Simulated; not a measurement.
# PrAsHg3S3, r2SCAN: a self-consistent calculation at fixed positions

Program: an electronic-structure code (development build), plane waves with its own PAW datasets. The cell is a stack of two films. It was generated, and needn't be a real material.

## Input

Lengths are in Å, energies in eV and positions fractional. Keys for the starting density, mixing and convergence are left out.

```yaml
crystal:
  lattice:
    - [4.141933, 0.027878, 0.009307]
    - [2.046823, -3.530272, 0.067591]
    - [0.030911, -0.241382, 13.450877]
  atoms:
    - { symbol: Pr, position: [0.481366, 0.603302, 0.208585] }
    - { symbol: As, position: [0.836381, 0.76336, 0.068913] }
    - { symbol: Hg, position: [0.862941, 0.748368, 0.399848] }
    - { symbol: Hg, position: [0.200632, 0.128554, 0.588003] }
    - { symbol: Hg, position: [0.583581, 0.435743, 0.819013] }
    - { symbol: S, position: [0.291625, 0.050514, 0.423523] }
    - { symbol: S, position: [0.527308, 0.430073, 0.647361] }
    - { symbol: S, position: [0.959673, 0.708652, 0.90647] }
kpoints:
  mp_grid: { grid: [5, 5, 2], shift: [0.0, 0.0, 0.0] }
magnetization:
  spin_polarized: false
scf:
  occupations: { method: cold, width: 0.141 }
hamiltonian:
  pseudopotentials: { kind: paw }
  xc: r2scan
basis:
  ecutwfc: 500
```

## Result

- Free energy: -56011.6042 eV per cell, -7001.4505 eV per atom (its zero depends on the PAW datasets)
- Energy extrapolated to zero smearing: -56011.5764 eV per cell
- Valence electrons: 106
- k-points at the start of the run: 26
- Spin: not polarised

Electrons near each atom are the smooth valence density's integral over a sphere (radii in Å: Pr 1.40, As 1.40, Hg 1.40, S 1.32). The spheres may overlap, only waves up to 11 Å⁻¹ are summed, and the values aren't ionic charges.

| Atom | Electrons |
|---|---|
| Pr 1 | 10.42 |
| As 2 | 14.16 |
| Hg 3 | 19.00 |
| Hg 4 | 18.86 |
| Hg 5 | 18.65 |
| S 6 | 5.95 |
| S 7 | 5.52 |
| S 8 | 5.35 |

Long-wave Fourier components of the smooth valence density, as its integral over the cell times exp(-iG·r), in electrons:

| h k l | d, Å | Re | Im |
|---|---|---|---|
| 0 0 1 | 13.444 | -11.4 | 3.48 |
| 0 0 2 | 6.722 | 5.09 | 2.93 |
| 0 0 3 | 4.481 | -9.10 | -8.02 |
| 1 0 0 | 3.597 | -0.78 | 11.3 |
| 1 1 0 | 3.554 | -6.88 | -1.01 |
| 0 1 0 | 3.542 | -8.59 | 14.4 |
| 1 0 -1 | 3.487 | -15.1 | 27.6 |
| 1 0 1 | 3.463 | 0.41 | 6.56 |
| 0 1 1 | 3.456 | 10.4 | 4.35 |
| 1 1 1 | 3.455 | 21.0 | 27.4 |
| 1 1 -1 | 3.418 | 2.50 | -4.44 |
| 0 1 -1 | 3.396 | -41.0 | 15.9 |
| 0 0 4 | 3.361 | -26.0 | -14.8 |
| 1 0 -2 | 3.190 | 38.7 | -1.51 |

This state isn't known to be the ground state.
